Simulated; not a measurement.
# Cu2F6, PBE: a self-consistent calculation at fixed positions

Program: an electronic-structure code (development build), plane waves with its own PAW datasets. The cell is a known structure type with other elements put in, at an estimated volume. It was generated, and needn't be a real material.

## Input

Lengths are in Å, energies in eV and positions fractional. Keys for the starting density, mixing and convergence are left out.

```yaml
crystal:
  lattice:
    - [0.0, 3.69721767, 3.69721767]
    - [3.69721767, 0.0, 3.69721767]
    - [3.69721767, 3.69721767, 0.0]
  atoms:
    - { symbol: Cu, position: [0.0, 0.0, 0.0], spin: 0.0 }
    - { symbol: Cu, position: [0.5, 0.5, 0.5], spin: 0.1 }
    - { symbol: F, position: [0.75, 0.25, 0.25] }
    - { symbol: F, position: [0.25, 0.75, 0.75] }
    - { symbol: F, position: [0.25, 0.75, 0.25] }
    - { symbol: F, position: [0.75, 0.25, 0.75] }
    - { symbol: F, position: [0.25, 0.25, 0.75] }
    - { symbol: F, position: [0.75, 0.75, 0.25] }
kpoints:
  mp_grid: { grid: [4, 4, 4], shift: [0.0, 0.0, 0.0] }
magnetization:
  spin_polarized: true
scf:
  occupations: { method: gaussian, width: 0.0345 }
  lower_state_search: "off"
hamiltonian:
  pseudopotentials: { kind: paw }
  xc: pbe
basis:
  ecutwfc: 420
```

## Result

- Free energy: -18094.2869 eV per cell, -2261.7859 eV per atom (its zero depends on the PAW datasets)
- Valence electrons: 80
- Spin: collinear
- Total spin moment of the cell: about 0.0 μB

Electrons near each atom are the smooth valence density's integral over a sphere (radii in Å: Cu 1.40, F 0.96). The spheres may overlap, only waves up to 11 Å⁻¹ are summed, and the values aren't ionic charges. The spin moments are the program's own, from other spheres that don't overlap.

| Atom | Electrons | Spin moment, μB |
|---|---|---|
| Cu 1 | 19.95 | -0.72 |
| Cu 2 | 19.95 | 0.72 |
| F 3 | 6.72 | 0.00 |
| F 4 | 6.72 | 0.00 |
| F 5 | 6.72 | 0.00 |
| F 6 | 6.72 | 0.00 |
| F 7 | 6.72 | 0.00 |
| F 8 | 6.72 | 0.00 |

Long-wave Fourier components of the smooth valence density, as its integral over the cell times exp(-iG·r), in electrons:

| h k l | d, Å | Re | Im |
|---|---|---|---|
| 0 1 1 | 3.697 | 42.5 | 0.00 |
| 1 0 1 | 3.697 | 42.5 | 0.00 |
| 1 1 0 | 3.697 | 42.5 | 0.00 |
| 1 1 2 | 2.614 | 16.6 | 0.00 |
| 1 2 1 | 2.614 | 16.6 | 0.00 |
| 1 -1 0 | 2.614 | 16.6 | 0.00 |
| 2 1 1 | 2.614 | 16.6 | 0.00 |
| 0 1 -1 | 2.614 | 16.6 | 0.00 |
| 1 0 -1 | 2.614 | 16.6 | 0.00 |
| 2 2 2 | 2.135 | -1.77 | 0.00 |
| 0 0 2 | 2.135 | -1.77 | 0.00 |
| 0 2 0 | 2.135 | -1.77 | 0.00 |
| 2 0 0 | 2.135 | -1.77 | 0.00 |
| 0 2 2 | 1.849 | 42.9 | 0.00 |

This state isn't known to be the ground state.
